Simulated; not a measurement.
# S6Ga2In2, a composed functional: a self-consistent calculation at fixed positions

Program: an electronic-structure code (development build), plane waves with its own PAW datasets. The cell is a known structure type with other elements put in, at an estimated volume. It was generated, and needn't be a real material.

## Input

Lengths are in Å, energies in eV and positions fractional. Keys for the starting density, mixing and convergence are left out.

```yaml
crystal:
  lattice:
    - [1.912588, 3.312694, 0.0]
    - [-1.912588, 3.312694, 0.0]
    - [0.0, 0.0, 13.912775]
  atoms:
    - { symbol: S, position: [0.3333, 0.3334, 0.0861] }
    - { symbol: S, position: [0.6666, 0.6667, 0.5861] }
    - { symbol: S, position: [0.3333, 0.3334, 0.4139] }
    - { symbol: S, position: [0.6667, 0.6667, 0.9139] }
    - { symbol: S, position: [0.0, 0.0, 0.25] }
    - { symbol: S, position: [0.0, 0.0, 0.75] }
    - { symbol: Ga, position: [0.3333, 0.3334, 0.25] }
    - { symbol: Ga, position: [0.6666, 0.6667, 0.75] }
    - { symbol: In, position: [0.0, 0.0, 0.0] }
    - { symbol: In, position: [0.0, 0.0, 0.5] }
kpoints:
  mp_grid: { grid: [5, 5, 2], shift: [0.0, 0.0, 0.0] }
magnetization:
  spin_polarized: false
scf:
  occupations: { method: fermi_dirac }
  lower_state_search: "off"
hamiltonian:
  pseudopotentials: { kind: paw }
  xc: { exchange: { b88: 0.76, rpbe: 0.24 }, correlation: pbe }
basis:
  ecutwfc: 420
```

## Result

- Free energy: -24247.2604 eV per cell, -2424.7260 eV per atom (its zero depends on the PAW datasets)
- Energy extrapolated to zero smearing: -24247.2599 eV per cell
- Valence electrons: 88
- k-points at the start of the run: 26
- Spin: not polarised

Electrons near each atom are the smooth valence density's integral over a sphere (radii in Å: S 1.32, Ga 1.40, In 1.40). The spheres may overlap, only waves up to 11 Å⁻¹ are summed, and the values aren't ionic charges.

| Atom | Electrons |
|---|---|
| S 1 | 5.57 |
| S 2 | 5.57 |
| S 3 | 5.57 |
| S 4 | 5.57 |
| S 5 | 5.68 |
| S 6 | 5.68 |
| Ga 7 | 12.75 |
| Ga 8 | 12.75 |
| In 9 | 11.63 |
| In 10 | 11.63 |

Long-wave Fourier components of the smooth valence density, as the integral over the cell of the density times exp(-iG·r), in electrons:

| h k l | d, Å | Re | Im |
|---|---|---|---|
| 0 0 2 | 6.956 | -1.45 | 0.00 |
| 0 0 4 | 3.478 | 35.3 | 0.00 |
| 0 1 0 | 3.313 | 6.95 | 0.00 |
| 1 0 0 | 3.313 | 6.95 | 0.00 |
| 1 1 0 | 3.313 | 6.96 | 0.00 |
| 0 1 1 | 3.223 | -21.7 | 0.01 |
| 0 1 -1 | 3.223 | 21.7 | -0.01 |
| 1 0 1 | 3.223 | -21.7 | -0.01 |
| 1 0 -1 | 3.223 | 21.7 | 0.01 |
| 1 1 1 | 3.223 | 21.7 | 0.00 |
| 1 1 -1 | 3.223 | -21.7 | 0.00 |
| 0 1 2 | 2.991 | 16.1 | 0.00 |
| 0 1 -2 | 2.991 | 16.1 | 0.00 |
| 1 0 2 | 2.991 | 16.1 | 0.00 |

This state isn't known to be the ground state.
